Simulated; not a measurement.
# Th2Mg4, a composed functional: a self-consistent calculation at fixed positions

Program: an electronic-structure code (development build), plane waves with its own PAW datasets. The cell is a known structure type with other elements put in, at an estimated volume, with no exact symmetry. It was generated, and needn't be a real material.

## Input

Lengths are in Å, energies in eV and positions fractional. Keys for the starting density, mixing and convergence are left out.

```yaml
crystal:
  lattice:
    - [-0.00927394, 4.33731567, 4.31564094]
    - [4.44895122, -0.06835313, 4.37472013]
    - [4.42697793, 4.37442055, -0.04637882]
  atoms:
    - { symbol: Th, position: [0.027031, 0.025011, 0.014909] }
    - { symbol: Th, position: [0.160483, 0.266745, 0.267499] }
    - { symbol: Mg, position: [0.643247, 0.662132, 0.625623] }
    - { symbol: Mg, position: [0.137065, 0.652481, 0.609687] }
    - { symbol: Mg, position: [0.609448, 0.607687, 0.09519] }
    - { symbol: Mg, position: [0.653413, 0.115153, 0.657223] }
kpoints:
  mp_grid: { grid: [4, 4, 4], shift: [0.0, 0.0, 0.5] }
magnetization:
  spin_polarized: false
scf:
  occupations: { method: fermi_dirac }
  lower_state_search: "off"
hamiltonian:
  pseudopotentials: { kind: paw }
  xc: { exchange: rpw86, correlation: lda }
basis:
  ecutwfc: 420
```

## Result

- Free energy: -34656.5257 eV per cell, -5776.0876 eV per atom (its zero depends on the PAW datasets)
- Energy extrapolated to zero smearing: -34656.4256 eV per cell
- Valence electrons: 64
- k-points at the start of the run: 32
- Spin: not polarised

Electrons near each atom are the smooth valence density's integral over a sphere (radii in Å: Th 1.40, Mg 1.40). The spheres may overlap, only waves up to 11 Å⁻¹ are summed, and the values aren't ionic charges.

| Atom | Electrons |
|---|---|
| Th 1 | 8.53 |
| Th 2 | 8.54 |
| Mg 3 | 8.96 |
| Mg 4 | 8.96 |
| Mg 5 | 9.00 |
| Mg 6 | 8.98 |

Long-wave Fourier components of the smooth valence density, as its integral over the cell times exp(-iG·r), in electrons:

| h k l | d, Å | Re | Im |
|---|---|---|---|
| 0 1 0 | 5.138 | -2.83 | 5.09 |
| 0 0 1 | 5.105 | -3.45 | 5.48 |
| 1 0 0 | 5.046 | 0.51 | 4.91 |
| 1 1 1 | 5.032 | -5.79 | -9.32 |
| 0 1 1 | 4.442 | -3.93 | -0.45 |
| 1 0 1 | 4.389 | -6.14 | -4.52 |
| 1 1 0 | 4.367 | 2.26 | -4.90 |
| 0 1 -1 | 3.134 | 7.93 | -5.16 |
| 1 -1 0 | 3.133 | 7.39 | 4.29 |
| 1 2 1 | 3.119 | 7.34 | 5.85 |
| 1 1 2 | 3.111 | 7.96 | -6.50 |
| 1 0 -1 | 3.110 | 7.17 | 3.42 |
| 2 1 1 | 3.059 | 4.69 | 5.70 |
| 0 2 1 | 2.685 | 18.4 | 5.30 |

This state isn't known to be the ground state.
